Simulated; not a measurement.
# P2CdS4, a composed functional: a self-consistent calculation at fixed positions

Program: an electronic-structure code (development build), plane waves with its own PAW datasets. The cell is a known structure type with other elements put in, then strained and with its atoms displaced. It was generated, and needn't be a real material.

## Input

Lengths are in Å, energies in eV and positions fractional. Keys for the starting density, mixing and convergence are left out.

```yaml
crystal:
  lattice:
    - [0.000668, 5.764346, -0.040917]
    - [5.750985, 0.000668, 0.018809]
    - [2.858836, 2.919469, -5.116862]
  atoms:
    - { symbol: P, position: [0.503321, 0.49926, 0.00302] }
    - { symbol: P, position: [0.755444, 0.231345, 0.508614] }
    - { symbol: Cd, position: [0.023674, 0.996286, 0.962445] }
    - { symbol: S, position: [0.37167, 0.399228, 0.745296] }
    - { symbol: S, position: [0.594429, 0.115228, 0.273315] }
    - { symbol: S, position: [0.882399, 0.882869, 0.739104] }
    - { symbol: S, position: [0.13449, 0.612241, 0.306221] }
kpoints:
  mp_grid: { grid: [4, 4, 4], shift: [0.0, 0.5, 0.0] }
magnetization:
  spin_polarized: false
scf:
  occupations: { method: fermi_dirac, width: 0.0456 }
  lower_state_search: "off"
hamiltonian:
  pseudopotentials: { kind: paw }
  xc:
    exchange: { pbe: { weight: 1.0, kappa: 1.281, mu: 0.2028 } }
    correlation: pbesol
basis:
  ecutwfc: 420
```

## Result

- Free energy: -13383.6327 eV per cell, -1911.9475 eV per atom (its zero depends on the PAW datasets)
- Energy extrapolated to zero smearing: -13383.6326 eV per cell
- Valence electrons: 54
- k-points at the start of the run: 32
- Spin: not polarised

Electrons near each atom are the smooth valence density's integral over a sphere (radii in Å: P 1.39, Cd 1.40, S 1.32). The spheres may overlap, only waves up to 11 Å⁻¹ are summed, and the values aren't ionic charges.

| Atom | Electrons |
|---|---|
| P 1 | 4.16 |
| P 2 | 4.20 |
| Cd 3 | 18.85 |
| S 4 | 5.24 |
| S 5 | 5.21 |
| S 6 | 5.43 |
| S 7 | 5.14 |

Long-wave Fourier components of the smooth valence density, as its integral over the cell times exp(-iG·r), in electrons:

| h k l | d, Å | Re | Im |
|---|---|---|---|
| 0 0 1 | 5.105 | 13.9 | 4.39 |
| 1 0 1 | 5.051 | 12.3 | 0.15 |
| 0 1 0 | 5.025 | 13.7 | -2.60 |
| 0 1 1 | 4.997 | 12.9 | 6.50 |
| 1 0 0 | 4.989 | 13.0 | -0.30 |
| 1 1 1 | 4.072 | 15.4 | 1.24 |
| 1 -1 0 | 4.071 | 15.5 | -1.66 |
| 1 -1 1 | 3.206 | 18.3 | 11.7 |
| 1 1 2 | 3.192 | 14.8 | -6.38 |
| 1 1 0 | 3.175 | 17.4 | 9.69 |
| 1 -1 -1 | 3.160 | 18.0 | -16.9 |
| 1 0 2 | 2.949 | 12.8 | 6.29 |
| 0 1 -1 | 2.938 | 11.8 | -1.53 |
| 0 1 2 | 2.921 | 9.54 | 4.19 |

This state isn't known to be the ground state.
